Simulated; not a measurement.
# Ge2Fe2O6, r2SCAN: a self-consistent calculation at fixed positions

Program: an electronic-structure code (development build), plane waves with its own PAW datasets. The cell is a known structure type with other elements put in, at an estimated volume. It was generated, and needn't be a real material.

## Input

Lengths are in Å, energies in eV and positions fractional. Keys for the starting density, mixing and convergence are left out.

```yaml
crystal:
  lattice:
    - [3.189569, 0.0, 0.0]
    - [-1.594785, 2.762252, 0.0]
    - [0.0, 0.0, 11.672079]
  atoms:
    - { symbol: Ge, position: [0.0, 0.0, 0.0] }
    - { symbol: Ge, position: [0.0, 0.0, 0.5] }
    - { symbol: Fe, position: [0.66667, 0.33333, 0.25] }
    - { symbol: Fe, position: [0.33333, 0.66667, 0.75] }
    - { symbol: O, position: [0.66667, 0.33333, 0.085] }
    - { symbol: O, position: [0.33333, 0.66667, 0.585] }
    - { symbol: O, position: [0.66667, 0.33333, 0.415] }
    - { symbol: O, position: [0.33333, 0.66667, 0.915] }
    - { symbol: O, position: [0.0, 0.0, 0.25] }
    - { symbol: O, position: [0.0, 0.0, 0.75] }
kpoints:
  mp_grid: { grid: [6, 6, 2], shift: [0.0, 0.0, 0.5] }
magnetization:
  spin_polarized: false
scf:
  occupations: { method: fermi_dirac }
  lower_state_search: "off"
hamiltonian:
  pseudopotentials: { kind: paw }
  xc: r2scan
basis:
  ecutwfc: 500
```

## Result

- Free energy: -20984.1898 eV per cell, -2098.4190 eV per atom (its zero depends on the PAW datasets)
- Energy extrapolated to zero smearing: -20984.0760 eV per cell
- Valence electrons: 96
- k-points at the start of the run: 7
- Spin: not polarised

Electrons near each atom are the smooth valence density's integral over a sphere (radii in Å: Ge 1.40, Fe 1.40, O 0.95). The spheres may overlap, only waves up to 11 Å⁻¹ are summed, and the values aren't ionic charges.

| Atom | Electrons |
|---|---|
| Ge 1 | 13.11 |
| Ge 2 | 13.11 |
| Fe 3 | 16.90 |
| Fe 4 | 16.90 |
| O 5 | 5.73 |
| O 6 | 5.73 |
| O 7 | 5.73 |
| O 8 | 5.73 |
| O 9 | 5.80 |
| O 10 | 5.80 |

Long-wave Fourier components of the smooth valence density, as the integral over the cell of the density times exp(-iG·r), in electrons:

| h k l | d, Å | Re | Im |
|---|---|---|---|
| 0 0 2 | 5.836 | -4.69 | 0.00 |
| 0 0 4 | 2.918 | 40.4 | 0.00 |
| 0 1 0 | 2.762 | 7.46 | 0.00 |
| 1 0 0 | 2.762 | 7.46 | 0.00 |
| 1 -1 0 | 2.762 | 7.46 | 0.00 |
| 1 0 1 | 2.688 | 25.8 | 0.00 |
| 1 0 -1 | 2.688 | -25.8 | 0.00 |
| 0 1 1 | 2.688 | -25.8 | 0.00 |
| 0 1 -1 | 2.688 | 25.8 | 0.00 |
| 1 -1 1 | 2.688 | -25.8 | 0.00 |
| 1 -1 -1 | 2.688 | 25.8 | 0.00 |
| 0 1 2 | 2.497 | 15.7 | 0.00 |
| 0 1 -2 | 2.497 | 15.7 | 0.00 |
| 1 0 2 | 2.497 | 15.7 | 0.00 |

This state isn't known to be the ground state. Spin polarisation was switched off, and a magnetic state may lie much lower.
